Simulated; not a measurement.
# La4Si4, r2SCANh: a self-consistent calculation at fixed positions

Program: an electronic-structure code (development build), plane waves with its own PAW datasets. The cell is strained, with displaced atoms. It was generated, and needn't be a real material.

## Input

Lengths are in Å, energies in eV and positions fractional. Keys for the starting density, mixing and convergence are left out.

```yaml
crystal:
  lattice:
    - [8.241126, 0.001501, -0.018903]
    - [0.000715, 3.953509, -0.01308]
    - [-0.013579, -0.019735, 5.960674]
  atoms:
    - { symbol: La, position: [0.1902, 0.233834, 0.106514] }
    - { symbol: La, position: [0.328518, 0.751557, 0.624143] }
    - { symbol: La, position: [0.662842, 0.312266, 0.405641] }
    - { symbol: La, position: [0.82054, 0.729299, 0.906156] }
    - { symbol: Si, position: [0.038893, 0.255568, 0.616566] }
    - { symbol: Si, position: [0.506834, 0.772657, 0.098572] }
    - { symbol: Si, position: [0.542972, 0.231589, 0.891953] }
    - { symbol: Si, position: [0.955314, 0.696743, 0.382462] }
kpoints:
  mp_grid: { grid: [1, 3, 2], shift: [0, 0, 0] }
magnetization:
  spin_polarized: false
scf:
  occupations: { method: gaussian, width: 0.1985 }
hamiltonian:
  pseudopotentials: { kind: paw }
  xc: r2scanh
basis:
  ecutwfc: 500
```

## Result

The hybrid ran on the mesh above. Its free energy and density were then corrected to a 3×5×3 mesh, by adding the change that an r2SCAN run showed between the two meshes.

- Free energy: -27619.6934 eV per cell, -3452.4617 eV per atom (its zero depends on the PAW datasets)
- Valence electrons: 60
- k-points at the start of the run: 4
- Spin: not polarised

Electrons near each atom are the smooth valence density's integral over a sphere (radii in Å: La 1.40, Si 1.40). The spheres may overlap, only waves up to 11 Å⁻¹ are summed, and the values aren't ionic charges.

| Atom | Electrons |
|---|---|
| La 1 | 8.22 |
| La 2 | 8.26 |
| La 3 | 8.31 |
| La 4 | 8.30 |
| Si 5 | 3.40 |
| Si 6 | 3.66 |
| Si 7 | 3.65 |
| Si 8 | 3.42 |

Long-wave Fourier components of the smooth valence density, as its integral over the cell times exp(-iG·r), in electrons:

| h k l | d, Å | Re | Im |
|---|---|---|---|
| 1 0 0 | 8.241 | -1.99 | 0.71 |
| 0 0 1 | 5.960 | 0.97 | 0.80 |
| 1 0 -1 | 4.840 | 1.79 | 0.42 |
| 1 0 1 | 4.819 | 3.13 | -0.14 |
| 2 0 0 | 4.120 | -7.09 | -0.93 |
| 0 1 0 | 3.953 | -2.59 | 0.33 |
| 1 1 0 | 3.565 | -1.51 | -2.67 |
| 1 -1 0 | 3.564 | 1.06 | -3.10 |
| 2 0 -1 | 3.397 | 6.68 | 0.62 |
| 2 0 1 | 3.382 | -9.14 | 0.26 |
| 0 1 -1 | 3.305 | 9.28 | -0.04 |
| 0 1 1 | 3.285 | -5.30 | 1.35 |
| 1 1 -1 | 3.070 | -11.1 | -0.30 |
| 1 -1 1 | 3.064 | 8.47 | -1.21 |

This state isn't known to be the ground state.
